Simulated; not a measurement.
# Ni2O4Ag4, r2SCAN: a self-consistent calculation at fixed positions

Program: an electronic-structure code (development build), plane waves with its own PAW datasets. The cell matches entry 1509682 of the Crystallography Open Database, at 0.997 times its volume per atom.

## Input

Lengths are in Å, energies in eV and positions fractional. Keys for the starting density, mixing and convergence are left out.

```yaml
crystal:
  lattice:
    - [5.04352091, 0.0, 0.0]
    - [4.20294075, -1.45592607, -8.02215316]
    - [4.20294075, 1.45592607, -8.02215316]
  atoms:
    - { symbol: Ni, position: [0.0, 0.0, 0.0], spin: 2.0 }
    - { symbol: Ni, position: [0.5, 0.5, 0.5], spin: -2.0 }
    - { symbol: O, position: [0.45275, 0.93665, 0.93665], spin: 0.0 }
    - { symbol: O, position: [0.95275, 0.43665, 0.43665], spin: 0.0 }
    - { symbol: O, position: [0.04725, 0.56335, 0.56335], spin: 0.0 }
    - { symbol: O, position: [0.54725, 0.06335, 0.06335], spin: 0.0 }
    - { symbol: Ag, position: [0.470535, 0.320565, 0.320565], spin: 0.0 }
    - { symbol: Ag, position: [0.970535, 0.820565, 0.820565], spin: 0.0 }
    - { symbol: Ag, position: [0.029465, 0.179435, 0.179435], spin: 0.0 }
    - { symbol: Ag, position: [0.529465, 0.679435, 0.679435], spin: 0.0 }
kpoints:
  mp_grid: { grid: [4, 6, 6], shift: [0.0, 0.0, 0.0] }
magnetization:
  spin_polarized: true
scf:
  occupations: { method: fermi_dirac }
hamiltonian:
  pseudopotentials: { kind: paw }
  xc: r2scan
basis:
  ecutwfc: 500
```

## Result

- Free energy: -44376.3818 eV per cell, -4437.6382 eV per atom (its zero depends on the PAW datasets)
- Energy extrapolated to zero smearing: -44376.3141 eV per cell
- Valence electrons: 136
- k-points at the start of the run: 47
- Spin: collinear
- Total spin moment of the cell: about 0.0 μB

Electrons near each atom are the smooth valence density's integral over a sphere (radii in Å: Ni 1.38, O 0.95, Ag 1.40). The spheres may overlap, only waves up to 11 Å⁻¹ are summed, and the values aren't ionic charges. The spin moments are the program's own, from other spheres that don't overlap.

| Atom | Electrons | Spin moment, μB |
|---|---|---|
| Ni 1 | 18.32 | 1.01 |
| Ni 2 | 18.32 | -1.01 |
| O 3 | 5.67 | 0.06 |
| O 4 | 5.67 | -0.06 |
| O 5 | 5.67 | -0.06 |
| O 6 | 5.67 | 0.06 |
| Ag 7 | 18.07 | 0.01 |
| Ag 8 | 18.07 | -0.01 |
| Ag 9 | 18.07 | -0.01 |
| Ag 10 | 18.07 | 0.01 |

Long-wave Fourier components of the smooth valence density, as the integral over the cell of the density times exp(-iG·r), in electrons:

| h k l | d, Å | Re | Im |
|---|---|---|---|
| 0 1 1 | 8.022 | 5.38 | 0.00 |
| 0 2 2 | 4.011 | 17.9 | 0.00 |
| 0 3 3 | 2.674 | 54.1 | 0.00 |
| 2 2 2 | 2.508 | 22.8 | 0.00 |
| 1 0 1 | 2.508 | 23.7 | 0.00 |
| 1 1 0 | 2.508 | 23.7 | 0.00 |
| 2 1 1 | 2.468 | -10.3 | 0.00 |
| 1 1 2 | 2.468 | -16.0 | 0.00 |
| 1 2 1 | 2.468 | -16.0 | 0.00 |
| 2 3 3 | 2.326 | 35.7 | 0.00 |
| 1 0 -1 | 2.326 | 32.7 | 0.00 |
| 1 -1 0 | 2.326 | 32.7 | 0.00 |
| 2 0 0 | 2.234 | 70.2 | 0.00 |
| 1 3 2 | 2.234 | 66.5 | 0.00 |

This state isn't known to be the ground state.
